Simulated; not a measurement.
# Si2CeEr2, PBE: a self-consistent calculation at fixed positions

Program: an electronic-structure code (development build), plane waves with its own PAW datasets. The cell is a known structure type with other elements put in, at an estimated volume. It was generated, and needn't be a real material.

## Input

Lengths are in Å, energies in eV and positions fractional. Keys for the starting density, mixing and convergence are left out.

```yaml
crystal:
  lattice:
    - [0.0, 4.363591, 0.0]
    - [4.363591, 0.0, 0.0]
    - [2.181796, 2.181796, -5.388374]
  atoms:
    - { symbol: Si, position: [0.377, 0.377, 0.246] }
    - { symbol: Si, position: [0.623, 0.623, 0.754] }
    - { symbol: Ce, position: [0.0, 0.0, 0.0] }
    - { symbol: Er, position: [0.75, 0.25, 0.5] }
    - { symbol: Er, position: [0.25, 0.75, 0.5] }
kpoints:
  mp_grid: { grid: [5, 5, 4], shift: [0.5, 0.5, 0.0] }
magnetization:
  spin_polarized: false
scf:
  occupations: { method: fermi_dirac }
  lower_state_search: "off"
hamiltonian:
  pseudopotentials: { kind: paw }
  xc: pbe
basis:
  ecutwfc: 420
```

## Result

- Free energy: -32019.2987 eV per cell, -6403.8597 eV per atom (its zero depends on the PAW datasets)
- Energy extrapolated to zero smearing: -32018.7821 eV per cell
- Valence electrons: 64
- k-points at the start of the run: 33
- Spin: not polarised

Electrons near each atom are the smooth valence density's integral over a sphere (radii in Å: Si 1.40, Ce 1.40, Er 1.40). The spheres may overlap, only waves up to 11 Å⁻¹ are summed, and the values aren't ionic charges.

| Atom | Electrons |
|---|---|
| Si 1 | 3.66 |
| Si 2 | 3.66 |
| Ce 3 | 9.32 |
| Er 4 | 20.53 |
| Er 5 | 20.53 |

Long-wave Fourier components of the smooth valence density, as its integral over the cell times exp(-iG·r), in electrons:

| h k l | d, Å | Re | Im |
|---|---|---|---|
| 0 0 1 | 5.388 | -29.2 | 0.00 |
| 0 1 0 | 4.045 | 3.86 | 0.00 |
| 0 1 1 | 4.045 | 3.86 | 0.00 |
| 1 0 0 | 4.045 | 3.86 | 0.00 |
| 1 0 1 | 4.045 | 3.86 | 0.00 |
| 1 1 1 | 3.086 | -22.4 | 0.00 |
| 1 -1 0 | 3.086 | -22.4 | 0.00 |
| 0 1 2 | 2.773 | 5.20 | 0.00 |
| 0 1 -1 | 2.773 | 5.20 | 0.00 |
| 1 0 2 | 2.773 | 5.20 | 0.00 |
| 1 0 -1 | 2.773 | 5.20 | 0.00 |
| 0 0 2 | 2.694 | 29.0 | 0.00 |
| 1 1 0 | 2.678 | 30.4 | 0.00 |
| 1 1 2 | 2.678 | 30.4 | 0.00 |

This state isn't known to be the ground state.
